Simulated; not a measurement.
# I4S4Ni4Hg4, r2SCAN: a self-consistent calculation at fixed positions

Program: an electronic-structure code (development build), plane waves with its own PAW datasets. The cell is a known structure type with other elements put in, at an estimated volume. It was generated, and needn't be a real material.

## Input

Lengths are in Å, energies in eV and positions fractional. Keys for the starting density, mixing and convergence are left out.

```yaml
crystal:
  lattice:
    - [7.16419981, 0.0, 0.0]
    - [0.0, 8.321164, 0.0]
    - [0.0, 0.0, 6.97070743]
  atoms:
    - { symbol: I, position: [0.90745, 0.6283, 0.40367] }
    - { symbol: I, position: [0.09255, 0.3717, 0.90367] }
    - { symbol: I, position: [0.59255, 0.1283, 0.90367] }
    - { symbol: I, position: [0.40745, 0.8717, 0.40367] }
    - { symbol: S, position: [0.1089, 0.8466, 0.8838] }
    - { symbol: S, position: [0.8911, 0.1534, 0.3838] }
    - { symbol: S, position: [0.3911, 0.3466, 0.3838] }
    - { symbol: S, position: [0.6089, 0.6534, 0.8838] }
    - { symbol: Ni, position: [0.0817, 0.3658, 0.2959] }
    - { symbol: Ni, position: [0.9183, 0.6342, 0.7959] }
    - { symbol: Ni, position: [0.4183, 0.8658, 0.7959] }
    - { symbol: Ni, position: [0.5817, 0.1342, 0.2959] }
    - { symbol: Hg, position: [0.02798, 0.95721, 0.1831] }
    - { symbol: Hg, position: [0.97202, 0.04279, 0.6831] }
    - { symbol: Hg, position: [0.47202, 0.45721, 0.6831] }
    - { symbol: Hg, position: [0.52798, 0.54279, 0.1831] }
kpoints:
  mp_grid: { grid: [3, 2, 3], shift: [0.0, 0.5, 0.0] }
magnetization:
  spin_polarized: false
scf:
  occupations: { method: cold, width: 0.1068 }
  lower_state_search: "off"
hamiltonian:
  pseudopotentials: { kind: paw }
  xc: r2scan
basis:
  ecutwfc: 500
```

## Result

- Free energy: -112428.6880 eV per cell, -7026.7930 eV per atom (its zero depends on the PAW datasets)
- Energy extrapolated to zero smearing: -112428.6863 eV per cell
- Valence electrons: 244
- k-points at the start of the run: 4
- Spin: not polarised

Electrons near each atom are the smooth valence density's integral over a sphere (radii in Å: I 1.40, S 1.32, Ni 1.38, Hg 1.40). The spheres may overlap, only waves up to 11 Å⁻¹ are summed, and the values aren't ionic charges.

| Atom | Electrons |
|---|---|
| I 1 | 15.12 |
| I 2 | 15.12 |
| I 3 | 15.12 |
| I 4 | 15.12 |
| S 5 | 5.50 |
| S 6 | 5.50 |
| S 7 | 5.50 |
| S 8 | 5.50 |
| Ni 9 | 17.47 |
| Ni 10 | 17.47 |
| Ni 11 | 17.47 |
| Ni 12 | 17.47 |
| Hg 13 | 18.67 |
| Hg 14 | 18.67 |
| Hg 15 | 18.67 |
| Hg 16 | 18.67 |

Long-wave Fourier components of the smooth valence density, as its integral over the cell times exp(-iG·r), in electrons:

| h k l | d, Å | Re | Im |
|---|---|---|---|
| 1 1 0 | 5.429 | 1.94 | 0.00 |
| 1 -1 0 | 5.429 | 1.94 | 0.00 |
| 0 1 1 | 5.343 | -17.1 | -1.07 |
| 0 1 -1 | 5.343 | 17.1 | -1.07 |
| 1 1 1 | 4.283 | 2.52 | 1.76 |
| 1 1 -1 | 4.283 | -2.52 | 1.76 |
| 1 -1 1 | 4.283 | 2.52 | 1.76 |
| 1 -1 -1 | 4.283 | -2.52 | 1.76 |
| 0 2 0 | 4.161 | 38.1 | 0.00 |
| 1 2 0 | 3.598 | 67.1 | 0.00 |
| 1 -2 0 | 3.598 | -67.1 | 0.00 |
| 2 0 0 | 3.582 | 105 | 0.00 |
| 0 0 2 | 3.485 | -68.2 | 45.6 |
| 2 1 0 | 3.290 | -50.6 | 0.00 |

This state isn't known to be the ground state.
